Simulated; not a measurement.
# SnMnF5, PBE +U: a self-consistent calculation at fixed positions

Program: an electronic-structure code (development build), plane waves with its own PAW datasets. The cell is a crystal's, with a point defect. It was generated, and needn't be a real material.

## Input

Lengths are in Å, energies in eV and positions fractional. Keys for the starting density, mixing and convergence are left out.

```yaml
crystal:
  lattice:
    - [2.813511, 4.887904, 0.059041]
    - [-2.603638, 4.766733, -0.022153]
    - [0.000761, -3.199663, 4.608279]
  atoms:
    - { symbol: Sn, position: [0.060565, 0.979379, 0.008389] }
    - { symbol: Mn, position: [0.525176, 0.49144, 0.484535] }
    - { symbol: F, position: [0.383461, 0.808965, 0.172974] }
    - { symbol: F, position: [0.025088, 0.381429, 0.213117] }
    - { symbol: F, position: [0.783908, 0.017342, 0.225006] }
    - { symbol: F, position: [0.958012, 0.548881, 0.715963] }
    - { symbol: F, position: [0.213959, 0.981158, 0.749034] }
kpoints:
  mp_grid: { grid: [4, 4, 4], shift: [0.0, 0.0, 0.5] }
magnetization:
  spin_polarized: true
scf:
  occupations: { method: fermi_dirac }
hamiltonian:
  pseudopotentials: { kind: paw }
  xc: pbe
  hubbard:
    projectors: all-electron-ortho-atomic
    sites: [{ species: Mn, l: d, u_eff: 1.65 }]
basis:
  ecutwfc: 420
```

## Result

- Free energy: -13960.7078 eV per cell, -1994.3868 eV per atom (its zero depends on the PAW datasets)
- Energy extrapolated to zero smearing: -13960.6746 eV per cell
- Valence electrons: 64
- k-points at the start of the run: 32
- Spin: collinear
- Total spin moment of the cell: about 4.8 μB

Electrons near each atom are the smooth valence density's integral over a sphere (radii in Å: Sn 1.40, Mn 1.40, F 0.96). The spheres may overlap, only waves up to 11 Å⁻¹ are summed, and the values aren't ionic charges. The spin moments are the program's own, from other spheres that don't overlap.

| Atom | Electrons | Spin moment, μB |
|---|---|---|
| Sn 1 | 13.93 | 0.00 |
| Mn 2 | 13.41 | 4.33 |
| F 3 | 7.03 | 0.00 |
| F 4 | 6.76 | -0.01 |
| F 5 | 6.63 | 0.00 |
| F 6 | 6.64 | 0.00 |
| F 7 | 6.68 | -0.01 |

Eigenvalues of the Hubbard occupation matrices (spin up; spin down):

- Mn 2 3d: 0.99 0.99 1.00 1.00 1.00; 0.01 0.01 0.02 0.06 0.07

Long-wave Fourier components of the smooth valence density, as its integral over the cell times exp(-iG·r), in electrons:

| h k l | d, Å | Re | Im |
|---|---|---|---|
| 0 0 1 | 4.619 | 2.34 | -7.19 |
| 1 0 0 | 4.588 | 8.31 | -5.35 |
| 1 1 -1 | 4.546 | -3.32 | 0.67 |
| 0 1 0 | 4.365 | 2.36 | 4.21 |
| 1 1 0 | 3.971 | 15.8 | -12.4 |
| 1 0 -1 | 3.897 | 12.6 | -11.5 |
| 0 1 -1 | 3.892 | 25.3 | 5.58 |
| 1 0 1 | 2.852 | 20.4 | -1.58 |
| 2 1 -1 | 2.819 | 6.12 | -10.2 |
| 1 1 -2 | 2.805 | 25.1 | -0.66 |
| 0 1 1 | 2.745 | 17.1 | 0.35 |
| 1 2 -1 | 2.713 | 3.16 | 1.18 |
| 1 -1 0 | 2.706 | 4.82 | -1.99 |
| 2 1 0 | 2.430 | -24.7 | -2.57 |

This state isn't known to be the ground state.
